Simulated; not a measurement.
# Rh2Bi2, PBE: a self-consistent calculation at fixed positions

Program: an electronic-structure code (development build), plane waves with its own PAW datasets. The cell is strained, with displaced atoms. It was generated, and needn't be a real material.

## Input

Lengths are in Å, energies in eV and positions fractional. Keys for the starting density, mixing and convergence are left out.

```yaml
crystal:
  lattice:
    - [4.186708, 0.001978, 0.000936]
    - [-2.091641, 3.624241, -0.001327]
    - [0.001295, -0.001373, 5.789447]
  atoms:
    - { symbol: Rh, position: [0.994182, 0.999342, 0.002838] }
    - { symbol: Rh, position: [0.014637, 0.027204, 0.467197] }
    - { symbol: Bi, position: [0.359493, 0.662226, 0.263043] }
    - { symbol: Bi, position: [0.673891, 0.347325, 0.767547] }
kpoints:
  mp_grid: { grid: [5, 5, 3], shift: [0.0, 0.0, 0.0] }
magnetization:
  spin_polarized: false
scf:
  occupations: { method: fermi_dirac }
  lower_state_search: "off"
hamiltonian:
  pseudopotentials: { kind: paw }
  xc: pbe
basis:
  ecutwfc: 420
```

## Result

- Free energy: -37599.2321 eV per cell, -9399.8080 eV per atom (its zero depends on the PAW datasets)
- Energy extrapolated to zero smearing: -37599.1988 eV per cell
- Valence electrons: 64
- k-points at the start of the run: 38
- Spin: not polarised

Electrons near each atom are the smooth valence density's integral over a sphere (radii in Å: Rh 1.40, Bi 1.40). The spheres may overlap, only waves up to 11 Å⁻¹ are summed, and the values aren't ionic charges.

| Atom | Electrons |
|---|---|
| Rh 1 | 16.31 |
| Rh 2 | 16.32 |
| Bi 3 | 12.96 |
| Bi 4 | 12.85 |

Long-wave Fourier components of the smooth valence density, as its integral over the cell times exp(-iG·r), in electrons:

| h k l | d, Å | Re | Im |
|---|---|---|---|
| 0 0 1 | 5.789 | 0.66 | -3.36 |
| 1 0 0 | 3.627 | 14.3 | 0.41 |
| 0 1 0 | 3.625 | 14.1 | -1.74 |
| 1 -1 0 | 3.624 | 17.1 | 1.94 |
| 1 0 1 | 3.074 | -13.2 | 1.67 |
| 1 0 -1 | 3.074 | 13.8 | 3.73 |
| 0 1 -1 | 3.073 | -12.8 | 3.41 |
| 1 -1 1 | 3.073 | 14.9 | -5.44 |
| 0 1 1 | 3.072 | 13.2 | -2.20 |
| 1 -1 -1 | 3.071 | -14.8 | 1.62 |
| 0 0 2 | 2.895 | 5.10 | 6.75 |
| 1 0 2 | 2.263 | 21.0 | 0.89 |
| 0 1 -2 | 2.263 | 20.2 | -3.16 |
| 1 -1 2 | 2.263 | 19.4 | 2.56 |

This state isn't known to be the ground state.
